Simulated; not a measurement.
# Nb6Tl2, PBE with spin-orbit coupling: a self-consistent calculation at fixed positions

Program: an electronic-structure code (development build), plane waves with its own PAW datasets. The cell is strained, with displaced atoms. It was generated, and needn't be a real material.

## Input

Lengths are in Å, energies in eV and positions fractional. Keys for the starting density, mixing and convergence are left out.

```yaml
crystal:
  lattice:
    - [5.21585, 0.061155, 0.081202]
    - [0.061155, 5.19305, 0.007156]
    - [0.081202, 0.007156, 5.268828]
  atoms:
    - { symbol: Nb, position: [0.251803, 0.994735, 0.482044], spin: 1, spin_axis: [0.01541, 0.00136, 0.99988] }
    - { symbol: Nb, position: [0.519186, 0.75269, 0.008575], spin: 1, spin_axis: [0.01541, 0.00136, 0.99988] }
    - { symbol: Nb, position: [0.770474, 0.974252, 0.485453], spin: 1, spin_axis: [0.01541, 0.00136, 0.99988] }
    - { symbol: Nb, position: [0.477191, 0.257202, 0.014731], spin: 1, spin_axis: [0.01541, 0.00136, 0.99988] }
    - { symbol: Nb, position: [0.998015, 0.477518, 0.761161], spin: 1, spin_axis: [0.01541, 0.00136, 0.99988] }
    - { symbol: Nb, position: [0.012481, 0.494368, 0.234894], spin: 1, spin_axis: [0.01541, 0.00136, 0.99988] }
    - { symbol: Tl, position: [0.01598, 0.991723, 0.97037] }
    - { symbol: Tl, position: [0.499195, 0.504139, 0.495733] }
kpoints:
  mp_grid: { grid: [4, 4, 4], shift: [0.5, 0.0, 0.5] }
magnetization:
  noncollinear: true
  spin_orbit: true
scf:
  occupations: { method: fermi_dirac }
hamiltonian:
  pseudopotentials: { kind: paw_fr }
  xc: pbe
basis:
  ecutwfc: 420
```

## Result

- Free energy: -50277.6235 eV per cell, -6284.7029 eV per atom (its zero depends on the PAW datasets)
- Energy extrapolated to zero smearing: -50277.4733 eV per cell
- Valence electrons: 104
- k-points at the start of the run: 64
- Spin: spinor wavefunctions, with every site's spin moment under 0.01 μB

Electrons near each atom are the smooth valence density's integral over a sphere (radii in Å: Nb 1.40, Tl 1.40). The spheres may overlap, only waves up to 11 Å⁻¹ are summed, and the values aren't ionic charges.

| Atom | Electrons |
|---|---|
| Nb 1 | 11.56 |
| Nb 2 | 11.54 |
| Nb 3 | 11.52 |
| Nb 4 | 11.56 |
| Nb 5 | 11.55 |
| Nb 6 | 11.56 |
| Tl 7 | 11.83 |
| Tl 8 | 11.77 |

Long-wave Fourier components of the smooth valence density, as its integral over the cell times exp(-iG·r), in electrons:

| h k l | d, Å | Re | Im |
|---|---|---|---|
| 0 0 1 | 5.267 | 1.59 | -1.99 |
| 1 0 0 | 5.213 | 1.32 | -2.10 |
| 0 1 0 | 5.192 | -0.34 | 1.00 |
| 1 0 1 | 3.764 | -0.35 | 2.00 |
| 1 1 0 | 3.723 | -1.90 | -1.48 |
| 0 1 1 | 3.701 | -0.86 | -1.33 |
| 0 1 -1 | 3.693 | -2.15 | -1.66 |
| 1 0 -1 | 3.649 | 1.37 | -3.89 |
| 1 -1 0 | 3.636 | 4.58 | 0.75 |
| 1 1 1 | 3.074 | -1.32 | 1.10 |
| 1 -1 1 | 3.021 | -1.34 | 0.05 |
| 1 1 -1 | 3.007 | -4.33 | -1.53 |
| 1 -1 -1 | 2.965 | -0.66 | -1.50 |
| 0 0 2 | 2.634 | 22.9 | 2.83 |

This state isn't known to be the ground state.
